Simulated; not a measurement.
# Ni2I4, LDA: a self-consistent calculation at fixed positions

Program: an electronic-structure code (development build), plane waves with its own PAW datasets. The cell matches entry 1010056 of the Crystallography Open Database, at 1.037 times its volume per atom.

## Input

Lengths are in Å, energies in eV and positions fractional. Keys for the starting density, mixing and convergence are left out.

```yaml
crystal:
  lattice:
    - [1.970997, 3.413868, 0.0]
    - [5.912991, -3.413868, 0.0]
    - [-1.970997, 1.137956, 6.622277]
  atoms:
    - { symbol: Ni, position: [0.0, 0.0, 0.0] }
    - { symbol: Ni, position: [0.5, 0.5, 0.0] }
    - { symbol: I, position: [0.0, 0.25, 0.75] }
    - { symbol: I, position: [0.5, 0.75, 0.75] }
    - { symbol: I, position: [0.0, 0.75, 0.25] }
    - { symbol: I, position: [0.5, 0.25, 0.25] }
kpoints:
  mp_grid: { grid: [5, 3, 3], shift: [0.5, 0.5, 0.5] }
magnetization:
  spin_polarized: true
  magnetic_field: 5.14
scf:
  occupations: { method: gaussian, width: 0.2875 }
hamiltonian:
  pseudopotentials: { kind: paw }
  xc: lda
basis:
  ecutwfc: 420
```

## Result

- Free energy: -40969.8231 eV per cell, -6828.3039 eV per atom (its zero depends on the PAW datasets)
- Energy extrapolated to zero smearing: -40969.7268 eV per cell
- Valence electrons: 104
- k-points at the start of the run: 15
- Spin: collinear
- Total spin moment of the cell: about 3.2 μB

Electrons near each atom are the smooth valence density's integral over a sphere (radii in Å: Ni 1.38, I 1.40). The spheres may overlap, only waves up to 11 Å⁻¹ are summed, and the values aren't ionic charges. The spin moments are the program's own, from other spheres that don't overlap.

| Atom | Electrons | Spin moment, μB |
|---|---|---|
| Ni 1 | 17.16 | 1.08 |
| Ni 2 | 17.16 | 1.08 |
| I 3 | 15.03 | 0.18 |
| I 4 | 15.03 | 0.18 |
| I 5 | 15.03 | 0.18 |
| I 6 | 15.03 | 0.18 |

Long-wave Fourier components of the smooth valence density, as its integral over the cell times exp(-iG·r), in electrons:

| h k l | d, Å | Re | Im |
|---|---|---|---|
| 0 0 1 | 6.622 | 33.6 | 0.00 |
| 1 -1 0 | 3.365 | 28.5 | 0.00 |
| 1 1 0 | 3.365 | 28.5 | 0.00 |
| 0 2 -1 | 3.365 | 28.5 | 0.00 |
| 0 0 2 | 3.311 | -15.4 | 0.00 |
| 1 -1 1 | 3.228 | -14.9 | 0.00 |
| 1 1 -1 | 3.228 | -14.9 | 0.00 |
| 0 2 0 | 3.228 | -14.9 | 0.00 |
| 1 -1 -1 | 2.813 | 64.2 | 0.00 |
| 1 1 1 | 2.813 | 64.2 | 0.00 |
| 0 2 -2 | 2.813 | 64.2 | 0.00 |
| 1 -1 2 | 2.589 | 25.0 | 0.00 |
| 1 1 -2 | 2.589 | 25.0 | 0.00 |
| 0 2 1 | 2.589 | 25.0 | 0.00 |

This state isn't known to be the ground state.
